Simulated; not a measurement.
# Nb2MnBa3O9, a composed functional: a self-consistent calculation at fixed positions

Program: an electronic-structure code (development build), plane waves with its own PAW datasets. The cell is a slab in vacuum. It was generated, and needn't be a real material.

## Input

Lengths are in Å, energies in eV and positions fractional. Keys for the starting density, mixing and convergence are left out.

```yaml
crystal:
  lattice:
    - [5.918414, 0.0, 0.0]
    - [2.922903, 5.030974, 0.0]
    - [0.0, 0.0, 14.735264]
  atoms:
    - { symbol: Nb, position: [0.313188, 0.350017, 0.120337], spin: 1.0 }
    - { symbol: Nb, position: [0.729868, 0.618577, 0.433945], spin: 1.0 }
    - { symbol: Mn, position: [0.03607, 0.992283, 0.275297], spin: 4.5 }
    - { symbol: Ba, position: [0.994984, 0.997213, 0.027515], spin: 0.0 }
    - { symbol: Ba, position: [0.372493, 0.308534, 0.363881], spin: 0.0 }
    - { symbol: Ba, position: [0.692609, 0.675086, 0.205575], spin: 0.0 }
    - { symbol: O, position: [0.485363, 0.509426, 0.052582], spin: 0.0 }
    - { symbol: O, position: [0.005585, 0.513471, 0.033444], spin: 0.0 }
    - { symbol: O, position: [0.493716, 0.006241, 0.050701], spin: 0.0 }
    - { symbol: O, position: [0.195282, 0.163123, 0.192311], spin: 0.0 }
    - { symbol: O, position: [0.622213, 0.191661, 0.192748], spin: 0.0 }
    - { symbol: O, position: [0.182839, 0.642299, 0.192632], spin: 0.0 }
    - { symbol: O, position: [0.383891, 0.796272, 0.358362], spin: 0.0 }
    - { symbol: O, position: [0.809449, 0.835903, 0.36216], spin: 0.0 }
    - { symbol: O, position: [0.884696, 0.315807, 0.365448], spin: 0.0 }
kpoints:
  mp_grid: { grid: [4, 4, 1], shift: [0.5, 0.0, 0.0] }
magnetization:
  spin_polarized: true
scf:
  occupations: { method: fermi_dirac }
hamiltonian:
  pseudopotentials: { kind: paw }
  xc:
    exchange: { pbe: { weight: 1.0, kappa: 0.774, mu: 0.1866 } }
    correlation: pbe
basis:
  ecutwfc: 420
```

## Result

- Free energy: -35786.3149 eV per cell, -2385.7543 eV per atom (its zero depends on the PAW datasets)
- Energy extrapolated to zero smearing: -35786.1882 eV per cell
- Valence electrons: 125
- k-points at the start of the run: 8
- Spin: collinear
- Total spin moment of the cell: about 5.0 μB

Electrons near each atom are the smooth valence density's integral over a sphere (radii in Å: Nb 1.40, Mn 1.40, Ba 1.40, O 0.95). The spheres may overlap, only waves up to 11 Å⁻¹ are summed, and the values aren't ionic charges. The spin moments are the program's own, from other spheres that don't overlap.

| Atom | Electrons | Spin moment, μB |
|---|---|---|
| Nb 1 | 12.68 | 0.03 |
| Nb 2 | 11.90 | 0.39 |
| Mn 3 | 14.13 | 3.75 |
| Ba 4 | 7.30 | 0.00 |
| Ba 5 | 7.36 | 0.01 |
| Ba 6 | 7.40 | 0.00 |
| O 7 | 5.56 | -0.34 |
| O 8 | 5.53 | -0.29 |
| O 9 | 5.53 | -0.40 |
| O 10 | 5.73 | 0.03 |
| O 11 | 5.68 | -0.01 |
| O 12 | 5.77 | 0.01 |
| O 13 | 5.59 | 0.02 |
| O 14 | 5.68 | 0.01 |
| O 15 | 5.72 | -0.01 |

Long-wave Fourier components of the smooth valence density, as its integral over the cell times exp(-iG·r), in electrons:

| h k l | d, Å | Re | Im |
|---|---|---|---|
| 0 0 1 | 14.735 | 13.2 | -81.4 |
| 0 0 2 | 7.368 | -6.57 | -1.60 |
| 1 0 0 | 5.117 | 3.59 | -2.65 |
| 1 1 0 | 5.085 | -2.74 | 0.06 |
| 0 1 0 | 5.031 | -1.19 | -0.59 |
| 0 0 3 | 4.912 | 13.0 | -20.7 |
| 1 0 1 | 4.834 | -6.94 | -20.4 |
| 1 0 -1 | 4.834 | 3.41 | -12.5 |
| 1 1 1 | 4.807 | 1.84 | 13.2 |
| 1 1 -1 | 4.807 | -0.56 | 17.6 |
| 0 1 1 | 4.761 | -1.41 | -15.0 |
| 0 1 -1 | 4.761 | 2.97 | -6.44 |
| 1 0 2 | 4.203 | -24.7 | 15.3 |
| 1 0 -2 | 4.203 | 8.16 | 0.17 |

This state isn't known to be the ground state.
